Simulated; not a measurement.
# O6Au4, a composed functional: a self-consistent calculation at fixed positions

Program: an electronic-structure code (development build), plane waves with its own PAW datasets. The cell is disordered. It was generated, and needn't be a real material.

## Input

Lengths are in Å, energies in eV and positions fractional. Keys for the starting density, mixing and convergence are left out.

```yaml
crystal:
  lattice:
    - [5.456669, 1.080349, -0.292095]
    - [0.434855, 4.223617, 0.70526]
    - [-0.787975, 0.018119, 5.923383]
  atoms:
    - { symbol: O, position: [0.812708, 0.902334, 0.137362] }
    - { symbol: O, position: [0.089136, 0.084934, 0.168574] }
    - { symbol: O, position: [0.655275, 0.59076, 0.979941] }
    - { symbol: O, position: [0.890572, 0.253746, 0.377591] }
    - { symbol: O, position: [0.057497, 0.54114, 0.069562] }
    - { symbol: O, position: [0.360295, 0.072547, 0.455787] }
    - { symbol: Au, position: [0.37555, 0.170232, 0.928097] }
    - { symbol: Au, position: [0.447034, 0.58282, 0.297479] }
    - { symbol: Au, position: [0.033933, 0.668441, 0.535412] }
    - { symbol: Au, position: [0.840646, 0.188346, 0.771223] }
kpoints:
  mp_grid: { grid: [4, 5, 3], shift: [0.0, 0.5, 0.5] }
magnetization:
  spin_polarized: false
scf:
  occupations: { method: fermi_dirac }
  lower_state_search: "off"
hamiltonian:
  pseudopotentials: { kind: paw }
  xc: { exchange: r2scan, correlation: pbesol }
basis:
  ecutwfc: 500
```

## Result

- Free energy: -56100.1721 eV per cell, -5610.0172 eV per atom (its zero depends on the PAW datasets)
- Energy extrapolated to zero smearing: -56100.0165 eV per cell
- Valence electrons: 112
- k-points at the start of the run: 31
- Spin: not polarised

Electrons near each atom are the smooth valence density's integral over a sphere (radii in Å: O 0.95, Au 1.40). The spheres may overlap, only waves up to 11 Å⁻¹ are summed, and the values aren't ionic charges.

| Atom | Electrons |
|---|---|
| O 1 | 5.35 |
| O 2 | 5.33 |
| O 3 | 5.36 |
| O 4 | 5.38 |
| O 5 | 5.32 |
| O 6 | 5.33 |
| Au 7 | 17.61 |
| Au 8 | 17.57 |
| Au 9 | 17.60 |
| Au 10 | 17.62 |

Long-wave Fourier components of the smooth valence density, as the integral over the cell of the density times exp(-iG·r), in electrons:

| h k l | d, Å | Re | Im |
|---|---|---|---|
| 0 0 1 | 5.740 | 3.44 | -4.44 |
| 1 0 0 | 5.196 | 7.04 | -2.43 |
| 1 0 -1 | 4.402 | -2.66 | -7.91 |
| 0 1 0 | 4.035 | -3.53 | -9.06 |
| 1 1 0 | 3.828 | 5.59 | 4.55 |
| 0 1 1 | 3.695 | 26.2 | -4.53 |
| 1 0 1 | 3.468 | -20.8 | 11.4 |
| 1 1 1 | 3.231 | -15.4 | -10.7 |
| 1 1 -1 | 3.141 | -4.24 | 0.93 |
| 0 1 -1 | 3.011 | -7.94 | -23.2 |
| 0 0 2 | 2.870 | 4.56 | 9.93 |
| 1 -1 -1 | 2.832 | 5.71 | 14.3 |
| 1 0 -2 | 2.808 | 0.08 | 8.62 |
| 1 -1 0 | 2.787 | 0.14 | -1.54 |

This state isn't known to be the ground state.
